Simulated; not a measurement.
# CsP3Zn3, a composed functional: a self-consistent calculation at fixed positions

Program: an electronic-structure code (development build), plane waves with its own PAW datasets. The cell is a crystal's, with a point defect. It was generated, and needn't be a real material.

## Input

Lengths are in Å, energies in eV and positions fractional. Keys for the starting density, mixing and convergence are left out.

```yaml
crystal:
  lattice:
    - [4.129496, -0.043514, -0.100634]
    - [-0.043514, 3.955866, 0.143977]
    - [-0.254524, 0.364149, 10.559567]
  atoms:
    - { symbol: Cs, position: [0.988847, 0.002025, 0.494421] }
    - { symbol: P, position: [0.508143, 0.524383, 0.26589] }
    - { symbol: P, position: [0.462322, 0.536443, 0.718846] }
    - { symbol: P, position: [0.013664, 0.99846, 0.003936] }
    - { symbol: Zn, position: [0.491988, 0.981521, 0.167827] }
    - { symbol: Zn, position: [0.992824, 0.492388, 0.854886] }
    - { symbol: Zn, position: [0.508325, 0.992159, 0.844747] }
kpoints:
  mp_grid: { grid: [4, 5, 2], shift: [0.5, 0.5, 0.5] }
magnetization:
  spin_polarized: false
scf:
  occupations: { method: fermi_dirac, width: 0.03 }
  lower_state_search: "off"
hamiltonian:
  pseudopotentials: { kind: paw }
  xc: { exchange: rpbe, correlation: lda }
total_charge: -1
basis:
  ecutwfc: 420
```

## Result

- Free energy: -18134.3085 eV per cell, -2590.6155 eV per atom (its zero depends on the PAW datasets)
- Energy extrapolated to zero smearing: -18134.3019 eV per cell
- Valence electrons: 61
- k-points at the start of the run: 20
- Spin: not polarised

Electrons near each atom are the smooth valence density's integral over a sphere (radii in Å: Cs 1.40, P 1.39, Zn 1.40). The spheres may overlap, only waves up to 11 Å⁻¹ are summed, and the values aren't ionic charges.

| Atom | Electrons |
|---|---|
| Cs 1 | 6.78 |
| P 2 | 4.74 |
| P 3 | 4.70 |
| P 4 | 4.55 |
| Zn 5 | 11.60 |
| Zn 6 | 11.36 |
| Zn 7 | 11.37 |

Long-wave Fourier components of the smooth valence density, as its integral over the cell times exp(-iG·r), in electrons:

| h k l | d, Å | Re | Im |
|---|---|---|---|
| 0 0 1 | 10.530 | 14.5 | 8.15 |
| 0 0 2 | 5.265 | -9.33 | 10.4 |
| 1 0 0 | 4.125 | -7.93 | -0.03 |
| 0 1 0 | 3.948 | 11.1 | 2.24 |
| 1 0 -1 | 3.904 | -4.62 | -7.94 |
| 0 1 1 | 3.785 | 4.06 | -7.46 |
| 1 0 1 | 3.781 | -5.20 | 7.59 |
| 0 1 -1 | 3.615 | 2.59 | 8.14 |
| 0 0 3 | 3.510 | -25.6 | 5.46 |
| 1 0 -2 | 3.325 | 17.3 | -8.14 |
| 0 1 2 | 3.271 | 5.31 | -8.74 |
| 1 0 2 | 3.175 | 13.4 | 8.68 |
| 0 1 -2 | 3.058 | 2.22 | 5.81 |
| 1 -1 0 | 2.880 | -17.0 | 2.46 |

This state isn't known to be the ground state.
